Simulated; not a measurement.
# N4Sn4Ca2, Hartree-Fock: a self-consistent calculation at fixed positions

Program: an electronic-structure code (development build), plane waves with its own PAW datasets. The cell is a known structure type with other elements put in, at an estimated volume. It was generated, and needn't be a real material.

## Input

Lengths are in Å, energies in eV and positions fractional. Keys for the starting density, mixing and convergence are left out.

```yaml
crystal:
  lattice:
    - [-3.224111, 3.224111, 3.988298]
    - [3.224111, -3.224111, 3.988298]
    - [3.224111, 3.224111, -3.988298]
  atoms:
    - { symbol: "N", position: [0.3312, 0.8312, 0.1624] }
    - { symbol: "N", position: [0.8312, 0.6688, 0.5] }
    - { symbol: "N", position: [0.6688, 0.1688, 0.8376] }
    - { symbol: "N", position: [0.1688, 0.3312, 0.5] }
    - { symbol: Sn, position: [0.8794, 0.3794, 0.2588] }
    - { symbol: Sn, position: [0.3794, 0.1206, 0.5] }
    - { symbol: Sn, position: [0.1206, 0.6206, 0.7412] }
    - { symbol: Sn, position: [0.6206, 0.8794, 0.5] }
    - { symbol: Ca, position: [0.25, 0.25, 0.0] }
    - { symbol: Ca, position: [0.75, 0.75, 0.0] }
kpoints:
  mp_grid: { grid: [2, 2, 3], shift: [0, 0, 0] }
magnetization:
  spin_polarized: false
scf:
  occupations: { method: methfessel_paxton, width: 0.1641 }
hamiltonian:
  pseudopotentials: { kind: paw }
  xc: hf
basis:
  ecutwfc: 420
```

## Result

The hybrid ran on the mesh above. Its free energy and density were then corrected to a 4×4×4 mesh, by adding the change that a PBE run showed between the two meshes.

- Free energy: -28936.2365 eV per cell, -2893.6236 eV per atom (its zero depends on the PAW datasets)
- Valence electrons: 96
- k-points at the start of the run: 6
- Spin: not polarised

Electrons near each atom are the smooth valence density's integral over a sphere (radii in Å: N 1.02, Sn 1.40, Ca 1.40). The spheres may overlap, only waves up to 11 Å⁻¹ are summed, and the values aren't ionic charges.

| Atom | Electrons |
|---|---|
| N 1 | 5.34 |
| N 2 | 5.32 |
| N 3 | 5.34 |
| N 4 | 5.32 |
| Sn 5 | 13.52 |
| Sn 6 | 13.49 |
| Sn 7 | 13.52 |
| Sn 8 | 13.49 |
| Ca 9 | 8.35 |
| Ca 10 | 8.35 |

Long-wave Fourier components of the smooth valence density, as its integral over the cell times exp(-iG·r), in electrons:

| h k l | d, Å | Re | Im |
|---|---|---|---|
| 0 1 0 | 5.015 | -0.05 | 0.00 |
| 1 0 0 | 5.015 | 0.05 | 0.00 |
| 1 -1 0 | 4.560 | -12.5 | 0.00 |
| 0 0 1 | 4.560 | -12.4 | 0.00 |
| 1 1 -1 | 3.988 | 42.0 | 0.00 |
| 1 -1 -1 | 3.224 | 5.57 | 0.00 |
| 1 -1 1 | 3.224 | 5.57 | 0.00 |
| 0 2 -1 | 3.002 | -31.4 | 0.00 |
| 1 1 0 | 3.002 | -31.5 | 0.00 |
| 1 1 -2 | 3.002 | -31.5 | 0.00 |
| 2 0 -1 | 3.002 | -31.4 | 0.00 |
| 0 1 1 | 2.712 | -10.6 | 0.00 |
| 1 0 1 | 2.712 | 10.6 | 0.00 |
| 1 0 -2 | 2.712 | -10.7 | 0.00 |

This state isn't known to be the ground state.
